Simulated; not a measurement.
# W2, PBE: a self-consistent calculation at fixed positions

Program: an electronic-structure code (development build), plane waves with its own PAW datasets. The cell matches entry 9006492 of the Crystallography Open Database, at 1.042 times its volume per atom.

## Input

Lengths are in Å, energies in eV and positions fractional. Keys for the starting density, mixing and convergence are left out.

```yaml
crystal:
  lattice:
    - [-1.61282603, 1.61282603, 1.61282603]
    - [1.61282603, -1.61282603, 1.61282603]
    - [3.22565207, 3.22565207, -3.22565207]
  atoms:
    - { symbol: W, position: [0.0, 0.0, 0.0], spin: 1, spin_axis: [0.57735, 0.57735, -0.57735] }
    - { symbol: W, position: [0.0, 0.0, 0.5], spin: 1, spin_axis: [0.57735, 0.57735, -0.57735] }
kpoints:
  mp_grid: { grid: [8, 8, 4], shift: [0.0, 0.0, 0.0] }
magnetization:
  noncollinear: true
  spin_orbit: false
scf:
  occupations: { method: fermi_dirac }
hamiltonian:
  pseudopotentials: { kind: paw }
  xc: pbe
basis:
  ecutwfc: 420
```

## Result

- Free energy: -20769.6093 eV per cell, -10384.8046 eV per atom (its zero depends on the PAW datasets)
- Energy extrapolated to zero smearing: -20769.6004 eV per cell
- Valence electrons: 28
- k-points at the start of the run: 256 (the crystal's symmetry wasn't imposed)
- Spin: spinor wavefunctions, with every site's spin moment under 0.01 μB

Electrons near each atom are the smooth valence density's integral over a sphere (radii in Å: W 1.40). The spheres may overlap, only waves up to 11 Å⁻¹ are summed, and the values aren't ionic charges.

| Atom | Electrons |
|---|---|
| W 1 | 12.52 |
| W 2 | 12.52 |

Long-wave Fourier components of the smooth valence density, as its integral over the cell times exp(-iG·r), in electrons:

| h k l | d, Å | Re | Im |
|---|---|---|---|
| 0 0 2 | 2.281 | 9.85 | 0.00 |
| 0 1 -2 | 2.281 | 9.85 | 0.00 |
| 1 0 -2 | 2.281 | 9.85 | 0.00 |
| 0 1 0 | 2.281 | 9.85 | 0.00 |
| 1 0 0 | 2.281 | 9.85 | 0.00 |
| 1 -1 0 | 2.281 | 9.85 | 0.00 |
| 1 -1 2 | 1.613 | 4.51 | 0.00 |
| 1 -1 -2 | 1.613 | 4.51 | 0.00 |
| 1 1 -2 | 1.613 | 4.51 | 0.00 |
| 0 1 -4 | 1.317 | 2.22 | 0.00 |
| 1 0 -4 | 1.317 | 2.22 | 0.00 |
| 1 1 -4 | 1.317 | 2.22 | 0.00 |
| 0 1 2 | 1.317 | 2.22 | 0.00 |
| 1 0 2 | 1.317 | 2.22 | 0.00 |

This state isn't known to be the ground state.
